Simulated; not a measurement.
# Mn2P2Rb2, r2SCAN with spin-orbit coupling: a self-consistent calculation at fixed positions

Program: an electronic-structure code (development build), plane waves with its own PAW datasets. The cell is strained, with displaced atoms. It was generated, and needn't be a real material.

## Input

Lengths are in Å, energies in eV and positions fractional. Keys for the starting density, mixing and convergence are left out.

```yaml
crystal:
  lattice:
    - [4.115772, -0.13263, -0.140615]
    - [-0.13263, 4.227177, 0.081227]
    - [-0.262212, 0.151467, 8.036807]
  atoms:
    - { symbol: Mn, position: [0.993306, 0.006248, 0.008418], spin: 4.5, spin_axis: [-0.0326, 0.01883, 0.99929] }
    - { symbol: Mn, position: [0.509018, 0.485376, 0.007236], spin: -4.5, spin_axis: [-0.0326, 0.01883, 0.99929] }
    - { symbol: P, position: [0.986953, 0.523427, 0.197466] }
    - { symbol: P, position: [0.482267, 0.022045, 0.825949] }
    - { symbol: Rb, position: [0.006605, 0.501133, 0.660432] }
    - { symbol: Rb, position: [0.503741, 0.016763, 0.361872] }
kpoints:
  mp_grid: { grid: [5, 4, 3], shift: [0.0, 0.5, 0.0] }
magnetization:
  noncollinear: true
  spin_orbit: true
scf:
  occupations: { method: fermi_dirac }
hamiltonian:
  pseudopotentials: { kind: paw_fr }
  xc: r2scan
basis:
  ecutwfc: 500
```

## Result

- Free energy: -15874.8828 eV per cell, -2645.8138 eV per atom (its zero depends on the PAW datasets)
- Energy extrapolated to zero smearing: -15874.8824 eV per cell
- Valence electrons: 58
- k-points at the start of the run: 60
- Spin: spinor wavefunctions
- Total spin moment of the cell: about (0.0, 0.0, 0.0) μB

Electrons near each atom are the smooth valence density's integral over a sphere (radii in Å: Mn 1.40, P 1.39, Rb 1.40). The spheres may overlap, only waves up to 11 Å⁻¹ are summed, and the values aren't ionic charges. The spin moments are the program's own, under a smooth weight round each atom that overlaps its neighbours', so an atom can show some of a neighbour's spin and they needn't add up to the total.

| Atom | Electrons | Spin moment (x, y, z), μB |
|---|---|---|
| Mn 1 | 14.16 | -0.12, 0.07, 3.80 |
| Mn 2 | 14.18 | 0.12, -0.07, -3.79 |
| P 3 | 4.61 | 0.00, 0.00, -0.01 |
| P 4 | 4.65 | 0.00, 0.00, 0.01 |
| Rb 5 | 7.54 | 0.00, 0.00, 0.00 |
| Rb 6 | 7.53 | 0.00, 0.00, 0.00 |

Long-wave Fourier components of the smooth valence density, as the integral over the cell of the density times exp(-iG·r), in electrons:

| h k l | d, Å | Re | Im |
|---|---|---|---|
| 0 0 1 | 8.019 | 22.4 | -1.01 |
| 0 1 0 | 4.219 | 0.01 | -2.16 |
| 1 0 0 | 4.103 | 0.01 | 1.00 |
| 0 0 2 | 4.010 | 16.1 | -1.24 |
| 0 1 1 | 3.788 | 0.04 | -4.76 |
| 1 0 -1 | 3.753 | -0.60 | -2.23 |
| 0 1 -1 | 3.681 | -0.36 | 2.30 |
| 1 0 1 | 3.560 | 1.01 | 4.44 |
| 1 -1 0 | 3.037 | 8.44 | -1.85 |
| 1 0 -2 | 2.966 | -1.58 | 11.5 |
| 0 1 2 | 2.958 | 2.18 | 8.68 |
| 1 -1 -1 | 2.911 | 24.0 | 0.37 |
| 0 1 -2 | 2.857 | 0.74 | -10.8 |
| 1 1 0 | 2.855 | 8.95 | 1.23 |

This state isn't known to be the ground state.
